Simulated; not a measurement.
# PtPd2S4, r2SCAN: a self-consistent calculation at fixed positions

Program: an electronic-structure code (development build), plane waves with its own PAW datasets. The cell is a known structure type with other elements put in, at an estimated volume. It was generated, and needn't be a real material.

## Input

Lengths are in Å, energies in eV and positions fractional. Keys for the starting density, mixing and convergence are left out.

```yaml
crystal:
  lattice:
    - [0.0, 5.445684, 0.0]
    - [5.445684, 0.0, 0.0]
    - [2.722842, 2.722842, -5.035648]
  atoms:
    - { symbol: Pt, position: [0.0, 0.0, 0.0] }
    - { symbol: Pd, position: [0.0, 0.5, 0.0] }
    - { symbol: Pd, position: [0.5, 0.0, 0.0] }
    - { symbol: S, position: [0.357, 0.357, 0.7622] }
    - { symbol: S, position: [0.643, 0.1192, 0.2378] }
    - { symbol: S, position: [0.8808, 0.8808, 0.7622] }
    - { symbol: S, position: [0.1192, 0.643, 0.2378] }
kpoints:
  mp_grid: { grid: [4, 4, 4], shift: [0.0, 0.0, 0.5] }
magnetization:
  spin_polarized: false
scf:
  occupations: { method: fermi_dirac }
  lower_state_search: "off"
hamiltonian:
  pseudopotentials: { kind: paw }
  xc: r2scan
basis:
  ecutwfc: 500
```

## Result

- Free energy: -30130.1291 eV per cell, -4304.3042 eV per atom (its zero depends on the PAW datasets)
- Energy extrapolated to zero smearing: -30130.0517 eV per cell
- Valence electrons: 78
- k-points at the start of the run: 11
- Spin: not polarised

Electrons near each atom are the smooth valence density's integral over a sphere (radii in Å: Pt 1.40, Pd 1.40, S 1.32). The spheres may overlap, only waves up to 11 Å⁻¹ are summed, and the values aren't ionic charges.

| Atom | Electrons |
|---|---|
| Pt 1 | 17.73 |
| Pd 2 | 17.76 |
| Pd 3 | 17.76 |
| S 4 | 5.63 |
| S 5 | 5.63 |
| S 6 | 5.63 |
| S 7 | 5.63 |

Long-wave Fourier components of the smooth valence density, as its integral over the cell times exp(-iG·r), in electrons:

| h k l | d, Å | Re | Im |
|---|---|---|---|
| 0 0 1 | 5.036 | 46.3 | 0.00 |
| 0 1 0 | 4.790 | 15.3 | 0.00 |
| 0 1 1 | 4.790 | 15.3 | 0.00 |
| 1 0 0 | 4.790 | 15.3 | 0.00 |
| 1 0 1 | 4.790 | 15.3 | 0.00 |
| 1 1 1 | 3.851 | -14.1 | 0.00 |
| 1 -1 0 | 3.851 | -14.1 | 0.00 |
| 1 1 0 | 3.059 | -12.6 | 10.5 |
| 1 1 2 | 3.059 | -12.6 | -10.5 |
| 1 -1 1 | 3.059 | -12.6 | 10.5 |
| 1 -1 -1 | 3.059 | -12.6 | -10.5 |
| 0 1 2 | 2.858 | 9.72 | 0.00 |
| 0 1 -1 | 2.858 | 9.72 | 0.00 |
| 1 0 2 | 2.858 | 9.72 | 0.00 |

This state isn't known to be the ground state.
